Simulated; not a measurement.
# Cu2Br2N2H6, a composed functional: a self-consistent calculation at fixed positions

Program: an electronic-structure code (development build), plane waves with its own PAW datasets. The cell is a known structure type with other elements put in, then strained and with its atoms displaced. It was generated, and needn't be a real material.

## Input

Lengths are in Å, energies in eV and positions fractional. Keys for the starting density, mixing and convergence are left out.

```yaml
crystal:
  lattice:
    - [4.000017, -0.019488, -0.042446]
    - [-0.027295, 5.67583, 0.13057]
    - [-0.915069, 0.153048, 6.338093]
  atoms:
    - { symbol: Cu, position: [0.678283, 0.266144, 0.04368] }
    - { symbol: Cu, position: [0.302026, 0.754458, 0.958967] }
    - { symbol: Br, position: [0.066202, 0.250935, 0.778442] }
    - { symbol: Br, position: [0.935851, 0.774369, 0.227543] }
    - { symbol: "N", position: [0.467804, 0.241214, 0.309808] }
    - { symbol: "N", position: [0.511857, 0.762461, 0.691273] }
    - { symbol: H, position: [0.645588, 0.260887, 0.438604] }
    - { symbol: H, position: [0.382703, 0.735262, 0.561709] }
    - { symbol: H, position: [0.310411, 0.376728, 0.322358] }
    - { symbol: H, position: [0.661667, 0.909501, 0.690449] }
    - { symbol: H, position: [0.694968, 0.611899, 0.680576] }
    - { symbol: H, position: [0.314861, 0.091886, 0.305865] }
kpoints:
  mp_grid: { grid: [5, 3, 3], shift: [0.5, 0.5, 0.0] }
magnetization:
  spin_polarized: false
scf:
  occupations: { method: fermi_dirac }
  lower_state_search: "off"
hamiltonian:
  pseudopotentials: { kind: paw }
  xc: { exchange: rpw86, correlation: pbe }
basis:
  ecutwfc: 420
```

## Result

- Free energy: -19819.7572 eV per cell, -1651.6464 eV per atom (its zero depends on the PAW datasets)
- Energy extrapolated to zero smearing: -19819.7572 eV per cell
- Valence electrons: 68
- k-points at the start of the run: 23
- Spin: not polarised

Electrons near each atom are the smooth valence density's integral over a sphere (radii in Å: Cu 1.40, Br 1.40, N 1.02, H 0.66). The spheres may overlap, only waves up to 11 Å⁻¹ are summed, and the values aren't ionic charges.

| Atom | Electrons |
|---|---|
| Cu 1 | 18.37 |
| Cu 2 | 18.37 |
| Br 3 | 6.08 |
| Br 4 | 6.08 |
| N 5 | 5.48 |
| N 6 | 5.47 |
| H 7 | 0.97 |
| H 8 | 1.15 |
| H 9 | 0.97 |
| H 10 | 0.95 |
| H 11 | 0.77 |
| H 12 | 0.92 |

Long-wave Fourier components of the smooth valence density, as its integral over the cell times exp(-iG·r), in electrons:

| h k l | d, Å | Re | Im |
|---|---|---|---|
| 0 0 1 | 6.323 | 29.8 | -0.30 |
| 0 1 0 | 5.671 | 0.16 | -0.03 |
| 0 1 1 | 4.322 | -10.8 | -0.09 |
| 0 1 -1 | 4.128 | 8.56 | 0.10 |
| 1 0 0 | 3.953 | -14.5 | -1.29 |
| 1 0 -1 | 3.610 | -14.2 | -1.07 |
| 1 -1 0 | 3.247 | -23.3 | -3.19 |
| 1 1 0 | 3.239 | 24.1 | -0.11 |
| 0 0 2 | 3.162 | 13.7 | -0.20 |
| 1 0 1 | 3.142 | 0.87 | -0.29 |
| 1 -1 -1 | 3.086 | -9.27 | -2.02 |
| 1 1 -1 | 3.006 | 11.4 | 0.29 |
| 0 2 0 | 2.836 | -40.2 | 4.58 |
| 0 1 2 | 2.817 | -8.36 | 1.04 |

This state isn't known to be the ground state.
